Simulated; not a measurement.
# TlHo, PBE with spin-orbit coupling: a self-consistent calculation at fixed positions

Program: an electronic-structure code (development build), plane waves with its own PAW datasets. The cell is a known structure type with other elements put in, at an estimated volume. It was generated, and needn't be a real material.

## Input

Lengths are in Å, energies in eV and positions fractional. Keys for the starting density, mixing and convergence are left out.

```yaml
crystal:
  lattice:
    - [0.0, 3.15083394, 3.15083394]
    - [3.15083394, 0.0, 3.15083394]
    - [3.15083394, 3.15083394, 0.0]
  atoms:
    - { symbol: Tl, position: [0.25, 0.25, 0.25] }
    - { symbol: Ho, position: [0.0, 0.0, 0.0], spin: 4, spin_axis: [-0.01297, -0.58301, -0.81236] }
kpoints:
  mp_grid: { grid: [5, 5, 5], shift: [0.0, 0.0, 0.0] }
magnetization:
  noncollinear: true
  spin_orbit: true
scf:
  occupations: { method: fermi_dirac }
hamiltonian:
  pseudopotentials: { kind: paw_fr }
  xc: pbe
basis:
  ecutwfc: 420
```

## Result

- Free energy: -22810.7543 eV per cell, -11405.3771 eV per atom (its zero depends on the PAW datasets)
- Energy extrapolated to zero smearing: -22810.6862 eV per cell
- Valence electrons: 34
- k-points at the start of the run: 125
- Spin: spinor wavefunctions
- Total spin moment of the cell: about (-0.8, -2.3, -2.3) μB

Electrons near each atom are the smooth valence density's integral over a sphere (radii in Å: Tl 1.40, Ho 1.40). The spheres may overlap, only waves up to 11 Å⁻¹ are summed, and the values aren't ionic charges. The spin moments are the program's own, under a smooth weight round each atom that overlaps its neighbours', so an atom can show some of a neighbour's spin and they needn't add up to the total.

| Atom | Electrons | Spin moment (x, y, z), μB |
|---|---|---|
| Tl 1 | 11.68 | 0.00, -0.01, -0.01 |
| Ho 2 | 19.07 | -0.76, -2.15, -2.21 |

Long-wave Fourier components of the smooth valence density, as its integral over the cell times exp(-iG·r), in electrons:

| h k l | d, Å | Re | Im |
|---|---|---|---|
| 1 1 1 | 3.638 | 15.1 | 8.30 |
| 0 1 0 | 3.638 | 15.1 | -8.30 |
| 1 0 0 | 3.638 | 15.1 | -8.30 |
| 0 0 1 | 3.638 | 15.1 | -8.30 |
| 0 1 1 | 3.151 | 6.74 | 0.01 |
| 1 0 1 | 3.151 | 6.74 | 0.01 |
| 1 1 0 | 3.151 | 6.74 | 0.01 |
| 1 1 2 | 2.228 | 15.2 | 0.00 |
| 1 2 1 | 2.228 | 15.2 | 0.00 |
| 1 -1 0 | 2.228 | 15.2 | 0.00 |
| 2 1 1 | 2.228 | 15.2 | 0.00 |
| 0 1 -1 | 2.228 | 15.2 | 0.00 |
| 1 0 -1 | 2.228 | 15.2 | 0.00 |
| 0 2 1 | 1.900 | 8.79 | 3.32 |

This state isn't known to be the ground state. An open f shell has many self-consistent states, and a run often ends in a higher one.
